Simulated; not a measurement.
# ErV2O8K3, a composed functional: a self-consistent calculation at fixed positions

Program: an electronic-structure code (development build), plane waves with its own PAW datasets. The cell is strained, with displaced atoms. It was generated, and needn't be a real material.

## Input

Lengths are in Å, energies in eV and positions fractional. Keys for the starting density, mixing and convergence are left out.

```yaml
crystal:
  lattice:
    - [5.806987, -0.01055763, 0.01849801]
    - [-2.91263668, 5.08610255, -0.03916622]
    - [0.02392082, -0.0446726, 7.5237076]
  atoms:
    - { symbol: Er, position: [0.99964052, 0.99819935, 0.50524423] }
    - { symbol: V, position: [0.66898028, 0.33501211, 0.74578064] }
    - { symbol: V, position: [0.33414394, 0.66489246, 0.25295914] }
    - { symbol: O, position: [0.66872443, 0.33465257, 0.9569061] }
    - { symbol: O, position: [0.33652325, 0.67151378, 0.04052671] }
    - { symbol: O, position: [0.34950708, 0.17038189, 0.67373556] }
    - { symbol: O, position: [0.82347604, 0.17394463, 0.67337409] }
    - { symbol: O, position: [0.82057025, 0.64827137, 0.66659458] }
    - { symbol: O, position: [0.17474537, 0.35223232, 0.32451107] }
    - { symbol: O, position: [0.16974939, 0.81897561, 0.32935623] }
    - { symbol: O, position: [0.65426738, 0.82691449, 0.32801558] }
    - { symbol: K, position: [0.66796196, 0.33326142, 0.2972818] }
    - { symbol: K, position: [0.33499804, 0.66977763, 0.7068765] }
    - { symbol: K, position: [0.99640604, 0.99960929, 0.99718394] }
kpoints:
  mp_grid: { grid: [4, 4, 3], shift: [0.5, 0.0, 0.0] }
magnetization:
  spin_polarized: false
scf:
  occupations: { method: gaussian, width: 0.1296 }
  lower_state_search: standard
hamiltonian:
  pseudopotentials: { kind: paw }
  xc: { exchange: r2scan, correlation: pbesol }
basis:
  ecutwfc: 500
```

## Result

- Free energy: -27163.1083 eV per cell, -1940.2220 eV per atom (its zero depends on the PAW datasets)
- Energy extrapolated to zero smearing: -27163.0580 eV per cell
- Valence electrons: 123
- k-points at the start of the run: 24
- Spin: not polarised

Electrons near each atom are the smooth valence density's integral over a sphere (radii in Å: Er 1.40, V 1.40, O 0.95, K 1.40). The spheres may overlap, only waves up to 11 Å⁻¹ are summed, and the values aren't ionic charges.

| Atom | Electrons |
|---|---|
| Er 1 | 20.17 |
| V 2 | 15.55 |
| V 3 | 15.46 |
| O 4 | 5.83 |
| O 5 | 5.82 |
| O 6 | 5.82 |
| O 7 | 5.84 |
| O 8 | 5.82 |
| O 9 | 5.81 |
| O 10 | 5.81 |
| O 11 | 5.81 |
| K 12 | 7.86 |
| K 13 | 7.87 |
| K 14 | 7.80 |

Long-wave Fourier components of the smooth valence density, as its integral over the cell times exp(-iG·r), in electrons:

| h k l | d, Å | Re | Im |
|---|---|---|---|
| 0 0 1 | 7.523 | -22.4 | 0.84 |
| 0 1 0 | 5.080 | 5.68 | 0.58 |
| 1 -1 0 | 5.049 | 5.55 | 0.05 |
| 1 0 0 | 5.034 | 5.86 | 0.71 |
| 0 1 -1 | 4.234 | -33.2 | -1.34 |
| 1 -1 1 | 4.215 | 2.58 | 1.11 |
| 0 1 1 | 4.188 | 2.54 | 0.79 |
| 1 0 -1 | 4.184 | 2.21 | -0.65 |
| 1 0 1 | 4.183 | -33.4 | -0.12 |
| 1 -1 -1 | 4.171 | -33.5 | 0.42 |
| 0 0 2 | 3.762 | -14.7 | -0.75 |
| 0 1 -2 | 3.040 | 25.8 | 1.62 |
| 1 -1 2 | 3.033 | 27.0 | -1.59 |
| 1 0 -2 | 3.014 | 26.9 | 0.95 |

This state isn't known to be the ground state.
